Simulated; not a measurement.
# Si4Nb4Ir4, a composed functional: a self-consistent calculation at fixed positions

Program: an electronic-structure code (development build), plane waves with its own PAW datasets. The cell is a slab in vacuum. It was generated, and needn't be a real material.

## Input

Lengths are in Å, energies in eV and positions fractional. Keys for the starting density, mixing and convergence are left out.

```yaml
crystal:
  lattice:
    - [6.440644, 0.0, 0.0]
    - [0.357892, 8.161714, 0.0]
    - [0.0, 0.0, 20.21617278]
  atoms:
    - { symbol: Si, position: [0.749975, 0.788097, 0.53212112] }
    - { symbol: Si, position: [0.807276, 0.247598, 0.51923797] }
    - { symbol: Si, position: [0.277231, 0.966618, 0.47736296] }
    - { symbol: Si, position: [0.299423, 0.462977, 0.47252616] }
    - { symbol: Nb, position: [0.021071, 0.572321, 0.57827199] }
    - { symbol: Nb, position: [0.585425, 0.008865, 0.57954455] }
    - { symbol: Nb, position: [0.509691, 0.436869, 0.57889153] }
    - { symbol: Nb, position: [0.027313, 0.647729, 0.42045545] }
    - { symbol: Ir, position: [0.412316, 0.709648, 0.52836889] }
    - { symbol: Ir, position: [0.152787, 0.218363, 0.52963536] }
    - { symbol: Ir, position: [0.883062, 0.993626, 0.49145474] }
    - { symbol: Ir, position: [0.6648, 0.503308, 0.47303686] }
kpoints:
  mp_grid: { grid: [3, 3, 1], shift: [0.5, 0.0, 0.0] }
magnetization:
  spin_polarized: false
scf:
  occupations: { method: fermi_dirac }
  lower_state_search: "off"
hamiltonian:
  pseudopotentials: { kind: paw }
  xc:
    exchange: { pbe: { weight: 1.0, kappa: 0.556, mu: 0.2722 } }
    correlation: lyp
efield:
  axis: 3
  dipole_correction: true
basis:
  ecutwfc: 420
```

## Result

- Free energy: -68793.6695 eV per cell, -5732.8058 eV per atom (its zero depends on the PAW datasets)
- Energy extrapolated to zero smearing: -68793.3961 eV per cell
- Valence electrons: 136
- k-points at the start of the run: 5
- Spin: not polarised

Electrons near each atom are the smooth valence density's integral over a sphere (radii in Å: Si 1.40, Nb 1.40, Ir 1.40). The spheres may overlap, only waves up to 11 Å⁻¹ are summed, and the values aren't ionic charges.

| Atom | Electrons |
|---|---|
| Si 1 | 4.56 |
| Si 2 | 4.15 |
| Si 3 | 3.33 |
| Si 4 | 3.79 |
| Nb 5 | 11.05 |
| Nb 6 | 11.33 |
| Nb 7 | 11.45 |
| Nb 8 | 11.09 |
| Ir 9 | 16.30 |
| Ir 10 | 16.04 |
| Ir 11 | 16.39 |
| Ir 12 | 16.20 |

Long-wave Fourier components of the smooth valence density, as its integral over the cell times exp(-iG·r), in electrons:

| h k l | d, Å | Re | Im |
|---|---|---|---|
| 0 0 1 | 20.216 | -127 | 14.5 |
| 0 0 2 | 10.108 | 102 | -24.7 |
| 0 1 0 | 8.162 | -16.5 | 9.73 |
| 0 1 1 | 7.568 | 18.4 | -7.78 |
| 0 1 -1 | 7.568 | 9.87 | -9.26 |
| 0 0 3 | 6.739 | -69.2 | 28.3 |
| 1 0 0 | 6.434 | 0.18 | 5.81 |
| 0 1 2 | 6.350 | -15.2 | 3.70 |
| 0 1 -2 | 6.350 | -0.70 | 6.97 |
| 1 0 1 | 6.131 | 1.18 | -14.6 |
| 1 0 -1 | 6.131 | -1.63 | 3.54 |
| 1 0 2 | 5.428 | -3.11 | 20.0 |
| 1 0 -2 | 5.428 | 3.83 | -10.5 |
| 0 1 3 | 5.196 | 8.05 | 1.38 |

This state isn't known to be the ground state.
